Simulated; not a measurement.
# NO3AlNd, r2SCAN: a self-consistent calculation at fixed positions

Program: an electronic-structure code (development build), plane waves with its own PAW datasets. The cell is a crystal's, with a point defect. It was generated, and needn't be a real material.

## Input

Lengths are in Å, energies in eV and positions fractional. Keys for the starting density, mixing and convergence are left out.

```yaml
crystal:
  lattice:
    - [0.012624, 3.563868, 0.017385]
    - [3.570672, 0.012624, 0.025339]
    - [1.748795, 1.758846, -5.987008]
  atoms:
    - { symbol: "N", position: [0.172454, 0.138882, 0.65725] }
    - { symbol: O, position: [0.505113, 0.036889, 0.987284] }
    - { symbol: O, position: [0.974039, 0.488844, 0.987993] }
    - { symbol: Al, position: [0.008206, 0.96762, 0.011415] }
    - { symbol: O, position: [0.773916, 0.813042, 0.3507] }
    - { symbol: Nd, position: [0.394941, 0.373318, 0.288639] }
kpoints:
  mp_grid: { grid: [5, 5, 3], shift: [0.5, 0.5, 0.5] }
magnetization:
  spin_polarized: false
scf:
  occupations: { method: cold, width: 0.2993 }
  lower_state_search: standard
hamiltonian:
  pseudopotentials: { kind: paw }
  xc: r2scan
basis:
  ecutwfc: 500
```

## Result

- Free energy: -9975.2657 eV per cell, -1662.5443 eV per atom (its zero depends on the PAW datasets)
- Energy extrapolated to zero smearing: -9975.2606 eV per cell
- Valence electrons: 40
- k-points at the start of the run: 38
- Spin: not polarised

Electrons near each atom are the smooth valence density's integral over a sphere (radii in Å: N 1.02, O 0.95, Al 1.40, Nd 1.40). The spheres may overlap, only waves up to 11 Å⁻¹ are summed, and the values aren't ionic charges.

| Atom | Electrons |
|---|---|
| N 1 | 4.40 |
| O 2 | 5.79 |
| O 3 | 5.80 |
| Al 4 | 4.49 |
| O 5 | 5.66 |
| Nd 6 | 11.63 |

Long-wave Fourier components of the smooth valence density, as its integral over the cell times exp(-iG·r), in electrons:

| h k l | d, Å | Re | Im |
|---|---|---|---|
| 0 0 1 | 6.008 | 4.66 | -10.7 |
| 0 1 0 | 3.436 | -0.49 | -4.99 |
| 1 0 0 | 3.426 | -2.91 | -2.12 |
| 0 1 1 | 3.409 | 0.29 | 4.36 |
| 1 0 1 | 3.408 | 2.70 | 7.44 |
| 0 0 2 | 3.004 | 1.12 | 5.55 |
| 0 1 -1 | 2.684 | -2.12 | -5.21 |
| 1 0 -1 | 2.675 | -1.97 | -4.18 |
| 1 0 2 | 2.650 | -1.49 | 0.66 |
| 0 1 2 | 2.647 | -1.33 | -0.07 |
| 1 1 1 | 2.531 | 3.65 | -0.14 |
| 1 -1 0 | 2.514 | 3.88 | -1.51 |
| 1 1 0 | 2.347 | -10.8 | 4.01 |
| 1 -1 1 | 2.321 | -11.0 | -6.67 |

This state isn't known to be the ground state.
